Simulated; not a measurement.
# F6FeNb, r2SCAN: a self-consistent calculation at fixed positions

Program: an electronic-structure code (development build), plane waves with its own PAW datasets. The cell matches entry 1000244 of the Crystallography Open Database, at 0.984 times its volume per atom.

## Input

Lengths are in Å, energies in eV and positions fractional. Keys for the starting density, mixing and convergence are left out.

```yaml
crystal:
  lattice:
    - [2.68277511, 1.54889953, 4.69018637]
    - [-2.68277511, 1.54889953, 4.69018637]
    - [0.0, -3.09779905, 4.69018637]
  atoms:
    - { symbol: F, position: [0.3557, 0.1713, 0.7379] }
    - { symbol: F, position: [0.7379, 0.3557, 0.1713] }
    - { symbol: F, position: [0.1713, 0.7379, 0.3557] }
    - { symbol: F, position: [0.6443, 0.8287, 0.2621] }
    - { symbol: F, position: [0.2621, 0.6443, 0.8287] }
    - { symbol: F, position: [0.8287, 0.2621, 0.6443] }
    - { symbol: Fe, position: [0.0, 0.0, 0.0] }
    - { symbol: Nb, position: [0.5, 0.5, 0.5] }
kpoints:
  mp_grid: { grid: [4, 4, 4], shift: [0.5, 0.5, 0.5] }
magnetization:
  spin_polarized: true
scf:
  occupations: { method: gaussian, width: 0.0198 }
hamiltonian:
  pseudopotentials: { kind: paw }
  xc: r2scan
basis:
  ecutwfc: 500
```

## Result

- Free energy: -13913.4840 eV per cell, -1739.1855 eV per atom (its zero depends on the PAW datasets)
- Energy extrapolated to zero smearing: -13913.4840 eV per cell
- Valence electrons: 71
- k-points at the start of the run: 32 (the crystal's symmetry wasn't imposed)
- Spin: collinear
- Total spin moment of the cell: about 3.0 μB

Electrons near each atom are the smooth valence density's integral over a sphere (radii in Å: F 0.96, Fe 1.40, Nb 1.40). The spheres may overlap, only waves up to 11 Å⁻¹ are summed, and the values aren't ionic charges. The spin moments are the program's own, from other spheres that don't overlap.

| Atom | Electrons | Spin moment, μB |
|---|---|---|
| F 1 | 6.81 | 0.01 |
| F 2 | 6.80 | 0.01 |
| F 3 | 6.80 | 0.01 |
| F 4 | 6.81 | 0.01 |
| F 5 | 6.80 | 0.01 |
| F 6 | 6.80 | 0.01 |
| Fe 7 | 15.16 | 3.38 |
| Nb 8 | 12.46 | -0.38 |

Long-wave Fourier components of the smooth valence density, as its integral over the cell times exp(-iG·r), in electrons:

| h k l | d, Å | Re | Im |
|---|---|---|---|
| 1 1 1 | 4.690 | 0.55 | 0.00 |
| 0 1 0 | 4.412 | 1.50 | 0.00 |
| 1 0 0 | 4.412 | 1.48 | 0.00 |
| 0 0 1 | 4.412 | 1.44 | 0.00 |
| 1 0 1 | 3.877 | 29.2 | 0.00 |
| 0 1 1 | 3.877 | 29.2 | 0.00 |
| 1 1 0 | 3.877 | 29.2 | 0.00 |
| 2 1 1 | 2.805 | 10.3 | 0.00 |
| 1 2 1 | 2.805 | 10.3 | 0.00 |
| 1 1 2 | 2.805 | 10.3 | 0.00 |
| 1 -1 0 | 2.683 | 3.53 | 0.00 |
| 0 1 -1 | 2.683 | 3.63 | 0.00 |
| 1 0 -1 | 2.683 | 3.59 | 0.00 |
| 1 2 2 | 2.407 | 5.63 | 0.00 |

This state isn't known to be the ground state.
